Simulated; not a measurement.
# Ba2Ho2Cu2S6, a composed functional +U: a self-consistent calculation at fixed positions

Program: an electronic-structure code (development build), plane waves with its own PAW datasets. The cell is a known structure type with other elements put in, at an estimated volume. It was generated, and needn't be a real material.

## Input

Lengths are in Å, energies in eV and positions fractional. Keys for the starting density, mixing and convergence are left out.

```yaml
crystal:
  lattice:
    - [3.99325221, 0.0, 0.0]
    - [1.99662661, -6.98575322, 0.0]
    - [0.0, 0.0, -10.34770432]
  atoms:
    - { symbol: Ba, position: [0.74254, 0.51492, 0.75] }
    - { symbol: Ba, position: [0.25746, 0.48508, 0.25] }
    - { symbol: Ho, position: [0.0, 0.0, 0.0] }
    - { symbol: Ho, position: [0.0, 0.0, 0.5] }
    - { symbol: Cu, position: [0.46512, 0.06976, 0.75] }
    - { symbol: Cu, position: [0.53488, 0.93024, 0.25] }
    - { symbol: S, position: [0.0628, 0.8744, 0.75] }
    - { symbol: S, position: [0.9372, 0.1256, 0.25] }
    - { symbol: S, position: [0.3746, 0.2508, 0.93955] }
    - { symbol: S, position: [0.6254, 0.7492, 0.43955] }
    - { symbol: S, position: [0.6254, 0.7492, 0.06045] }
    - { symbol: S, position: [0.3746, 0.2508, 0.56045] }
kpoints:
  mp_grid: { grid: [5, 3, 2], shift: [0.0, 0.0, 0.0] }
magnetization:
  spin_polarized: false
scf:
  occupations: { method: fermi_dirac, width: 0.0541 }
hamiltonian:
  pseudopotentials: { kind: paw }
  xc: { exchange: { rpbe: 0.78, pbe: 0.22 }, correlation: pbesol }
  hubbard:
    projectors: all-electron-ortho-atomic
    sites:
      - { species: Cu, l: d, u_eff: 2.66 }
      - { species: Ho, l: f, u_eff: 3.5 }
basis:
  ecutwfc: 420
```

## Result

- Free energy: -53342.7423 eV per cell, -4445.2285 eV per atom (its zero depends on the PAW datasets)
- Energy extrapolated to zero smearing: -53342.7343 eV per cell
- Valence electrons: 136
- k-points at the start of the run: 16
- Spin: not polarised

Electrons near each atom are the smooth valence density's integral over a sphere (radii in Å: Ba 1.40, Ho 1.40, Cu 1.40, S 1.32). The spheres may overlap, only waves up to 11 Å⁻¹ are summed, and the values aren't ionic charges.

| Atom | Electrons |
|---|---|
| Ba 1 | 7.34 |
| Ba 2 | 7.34 |
| Ho 3 | 18.90 |
| Ho 4 | 18.90 |
| Cu 5 | 18.68 |
| Cu 6 | 18.68 |
| S 7 | 5.46 |
| S 8 | 5.46 |
| S 9 | 5.40 |
| S 10 | 5.40 |
| S 11 | 5.40 |
| S 12 | 5.40 |

Eigenvalues of the Hubbard occupation matrices (for one spin):

- Ho 3 4f: 0.07 0.14 1.00 1.00 1.00 1.00 1.00
- Ho 4 4f: 0.07 0.14 1.00 1.00 1.00 1.00 1.00
- Cu 5 3d: 0.97 0.98 0.98 0.98 0.99
- Cu 6 3d: 0.97 0.98 0.98 0.98 0.99

Long-wave Fourier components of the smooth valence density, as its integral over the cell times exp(-iG·r), in electrons:

| h k l | d, Å | Re | Im |
|---|---|---|---|
| 0 1 0 | 6.986 | 62.0 | 0.00 |
| 0 1 1 | 5.790 | 13.9 | 0.00 |
| 0 1 -1 | 5.790 | -13.9 | 0.00 |
| 0 0 2 | 5.174 | -8.05 | 0.00 |
| 0 1 2 | 4.158 | 7.64 | 0.00 |
| 0 1 -2 | 4.158 | 7.64 | 0.00 |
| 1 0 0 | 3.840 | -4.25 | 0.00 |
| 1 1 0 | 3.840 | -4.25 | 0.00 |
| 1 0 1 | 3.600 | 4.12 | 0.00 |
| 1 0 -1 | 3.600 | -4.12 | 0.00 |
| 1 1 1 | 3.600 | -4.13 | 0.00 |
| 1 1 -1 | 3.600 | 4.13 | 0.00 |
| 0 2 0 | 3.493 | 44.4 | 0.00 |
| 0 2 1 | 3.309 | 18.5 | 0.00 |

This state isn't known to be the ground state.
